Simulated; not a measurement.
# BPd3Gd, PBE: a self-consistent calculation at fixed positions

Program: an electronic-structure code (development build), plane waves with its own PAW datasets. The cell is a known structure type with other elements put in, then strained and with its atoms displaced. It was generated, and needn't be a real material.

## Input

Lengths are in Å, energies in eV and positions fractional. Keys for the starting density, mixing and convergence are left out.

```yaml
crystal:
  lattice:
    - [4.184356, -0.055695, 0.063528]
    - [-0.055695, 4.375128, -0.059193]
    - [0.063528, -0.059193, 4.310609]
  atoms:
    - { symbol: B, position: [0.53268, 0.451799, 0.501939] }
    - { symbol: Pd, position: [0.001924, 0.498236, 0.501194] }
    - { symbol: Pd, position: [0.489025, 0.014905, 0.492213] }
    - { symbol: Pd, position: [0.496209, 0.493961, 0.032878] }
    - { symbol: Gd, position: [0.024117, 0.9731, 0.018171] }
kpoints:
  mp_grid: { grid: [4, 4, 4], shift: [0.0, 0.5, 0.5] }
magnetization:
  spin_polarized: false
scf:
  occupations: { method: fermi_dirac }
  lower_state_search: "off"
hamiltonian:
  pseudopotentials: { kind: paw }
  xc: pbe
basis:
  ecutwfc: 420
```

## Result

- Free energy: -30401.9599 eV per cell, -6080.3920 eV per atom (its zero depends on the PAW datasets)
- Energy extrapolated to zero smearing: -30401.4913 eV per cell
- Valence electrons: 75
- k-points at the start of the run: 32
- Spin: not polarised

Electrons near each atom are the smooth valence density's integral over a sphere (radii in Å: B 1.15, Pd 1.40, Gd 1.40). The spheres may overlap, only waves up to 11 Å⁻¹ are summed, and the values aren't ionic charges.

| Atom | Electrons |
|---|---|
| B 1 | 3.35 |
| Pd 2 | 17.55 |
| Pd 3 | 17.55 |
| Pd 4 | 17.49 |
| Gd 5 | 15.92 |

Long-wave Fourier components of the smooth valence density, as its integral over the cell times exp(-iG·r), in electrons:

| h k l | d, Å | Re | Im |
|---|---|---|---|
| 0 1 0 | 4.373 | -3.20 | -0.42 |
| 0 0 1 | 4.308 | -3.40 | -5.09 |
| 1 0 0 | 4.182 | -3.07 | -3.08 |
| 0 1 -1 | 3.111 | 0.24 | 2.54 |
| 1 -1 0 | 3.062 | -0.31 | -5.95 |
| 1 0 1 | 3.046 | -0.04 | 0.64 |
| 0 1 1 | 3.029 | 0.32 | 3.57 |
| 1 1 0 | 2.985 | 0.18 | 1.33 |
| 1 0 -1 | 2.958 | 0.47 | -3.04 |
| 1 -1 1 | 2.544 | 36.8 | -3.64 |
| 1 1 1 | 2.457 | 36.5 | -2.19 |
| 1 1 -1 | 2.450 | 36.1 | 2.94 |
| 1 -1 -1 | 2.449 | 36.2 | 1.53 |
| 0 2 0 | 2.186 | 32.5 | 2.12 |

This state isn't known to be the ground state.
